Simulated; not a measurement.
# N2H8F2, PBE: a self-consistent calculation at fixed positions

Program: an electronic-structure code (development build), plane waves with its own PAW datasets. The cell is disordered. It was generated, and needn't be a real material.

## Input

Lengths are in Å, energies in eV and positions fractional. Keys for the starting density, mixing and convergence are left out.

```yaml
crystal:
  lattice:
    - [5.094078, 0.727266, -0.61566]
    - [0.832386, 5.441337, 0.458854]
    - [-0.90426, 0.362036, 4.836085]
  atoms:
    - { symbol: "N", position: [0.361547, 0.040261, 0.650235] }
    - { symbol: "N", position: [0.891729, 0.330731, 0.780626] }
    - { symbol: H, position: [0.72924, 0.763882, 0.530188] }
    - { symbol: H, position: [0.666992, 0.615189, 0.150862] }
    - { symbol: H, position: [0.29052, 0.58115, 0.080811] }
    - { symbol: H, position: [0.520304, 0.289284, 0.973055] }
    - { symbol: H, position: [0.406849, 0.442281, 0.497172] }
    - { symbol: H, position: [0.011301, 0.889256, 0.769687] }
    - { symbol: H, position: [0.928922, 0.264872, 0.273738] }
    - { symbol: H, position: [0.659904, 0.139747, 0.40675] }
    - { symbol: F, position: [0.918576, 0.878517, 0.206761] }
    - { symbol: F, position: [0.341239, 0.967767, 0.152988] }
kpoints:
  mp_grid: { grid: [4, 4, 4], shift: [0.0, 0.5, 0.0] }
magnetization:
  spin_polarized: false
scf:
  occupations: { method: fermi_dirac }
  lower_state_search: "off"
hamiltonian:
  pseudopotentials: { kind: paw }
  xc: pbe
basis:
  ecutwfc: 420
```

## Result

- Free energy: -2481.7687 eV per cell, -206.8141 eV per atom (its zero depends on the PAW datasets)
- Energy extrapolated to zero smearing: -2481.6471 eV per cell
- Valence electrons: 32
- k-points at the start of the run: 32
- Spin: not polarised

Electrons near each atom are the smooth valence density's integral over a sphere (radii in Å: N 1.02, H 0.66, F 0.96). The spheres may overlap, only waves up to 11 Å⁻¹ are summed, and the values aren't ionic charges.

| Atom | Electrons |
|---|---|
| N 1 | 4.00 |
| N 2 | 4.03 |
| H 3 | 0.35 |
| H 4 | 0.34 |
| H 5 | 0.40 |
| H 6 | 0.35 |
| H 7 | 0.37 |
| H 8 | 0.34 |
| H 9 | 0.36 |
| H 10 | 0.34 |
| F 11 | 6.48 |
| F 12 | 6.46 |

Long-wave Fourier components of the smooth valence density, as its integral over the cell times exp(-iG·r), in electrons:

| h k l | d, Å | Re | Im |
|---|---|---|---|
| 0 1 0 | 5.175 | 12.0 | 0.76 |
| 1 0 0 | 4.689 | 1.72 | -1.60 |
| 0 0 1 | 4.608 | 3.45 | -5.05 |
| 1 1 0 | 4.237 | -1.65 | -4.60 |
| 1 0 -1 | 4.036 | 2.24 | 0.18 |
| 0 1 1 | 3.900 | 9.71 | -5.15 |
| 1 1 -1 | 3.327 | -3.38 | 0.41 |
| 0 1 -1 | 3.114 | -5.90 | 8.18 |
| 1 -1 -1 | 3.055 | 1.63 | 4.24 |
| 1 -1 0 | 3.016 | -1.82 | -6.67 |
| 1 1 1 | 2.945 | 5.94 | -2.65 |
| 1 0 1 | 2.842 | 0.31 | -1.84 |
| 1 2 0 | 2.667 | -8.18 | -1.03 |
| 0 2 0 | 2.587 | 5.12 | 7.84 |

This state isn't known to be the ground state.
